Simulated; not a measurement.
# O4YClSb2, PBE: a self-consistent calculation at fixed positions

Program: an electronic-structure code (development build), plane waves with its own PAW datasets. The cell is a known structure type with other elements put in, then strained and with its atoms displaced. It was generated, and needn't be a real material.

## Input

Lengths are in Å, energies in eV and positions fractional. Keys for the starting density, mixing and convergence are left out.

```yaml
crystal:
  lattice:
    - [3.768965, -0.013546, 0.009826]
    - [-0.013546, 3.776519, 0.000449]
    - [0.022681, 0.001037, 8.70217]
  atoms:
    - { symbol: O, position: [0.556885, 0.99383, 0.843139] }
    - { symbol: O, position: [0.992771, 0.46623, 0.871726] }
    - { symbol: O, position: [0.577342, 0.88221, 0.181724] }
    - { symbol: O, position: [0.028794, 0.516624, 0.138974] }
    - { symbol: "Y", position: [0.063003, 0.046229, 0.016379] }
    - { symbol: Cl, position: [0.97483, 0.924069, 0.515472] }
    - { symbol: Sb, position: [0.504359, 0.536496, 0.74213] }
    - { symbol: Sb, position: [0.49578, 0.466337, 0.275132] }
kpoints:
  mp_grid: { grid: [5, 5, 2], shift: [0.5, 0.5, 0.5] }
magnetization:
  spin_polarized: false
scf:
  occupations: { method: fermi_dirac }
  lower_state_search: "off"
hamiltonian:
  pseudopotentials: { kind: paw }
  xc: pbe
basis:
  ecutwfc: 420
```

## Result

- Free energy: -20169.9572 eV per cell, -2521.2446 eV per atom (its zero depends on the PAW datasets)
- Energy extrapolated to zero smearing: -20169.9571 eV per cell
- Valence electrons: 72
- k-points at the start of the run: 25
- Spin: not polarised

Electrons near each atom are the smooth valence density's integral over a sphere (radii in Å: O 0.95, Y 1.40, Cl 1.28, Sb 1.40). The spheres may overlap, only waves up to 11 Å⁻¹ are summed, and the values aren't ionic charges.

| Atom | Electrons |
|---|---|
| O 1 | 5.78 |
| O 2 | 5.77 |
| O 3 | 5.86 |
| O 4 | 5.78 |
| Y 5 | 9.28 |
| Cl 6 | 6.18 |
| Sb 7 | 13.16 |
| Sb 8 | 13.45 |

Long-wave Fourier components of the smooth valence density, as its integral over the cell times exp(-iG·r), in electrons:

| h k l | d, Å | Re | Im |
|---|---|---|---|
| 0 0 1 | 8.702 | 13.8 | -0.89 |
| 0 0 2 | 4.351 | -16.0 | 0.82 |
| 0 1 0 | 3.776 | -10.8 | 3.40 |
| 1 0 0 | 3.769 | -9.01 | 1.60 |
| 1 0 1 | 3.465 | 4.84 | -1.85 |
| 0 1 1 | 3.465 | 1.36 | -1.55 |
| 0 1 -1 | 3.464 | 2.60 | -2.99 |
| 1 0 -1 | 3.452 | 6.83 | -1.20 |
| 0 0 3 | 2.901 | -8.84 | 1.35 |
| 1 0 2 | 2.856 | 26.3 | -7.27 |
| 0 1 2 | 2.852 | 24.9 | -3.73 |
| 0 1 -2 | 2.852 | 16.4 | -0.44 |
| 1 0 -2 | 2.841 | 28.3 | 0.85 |
| 1 -1 0 | 2.677 | 9.50 | 5.31 |

This state isn't known to be the ground state.
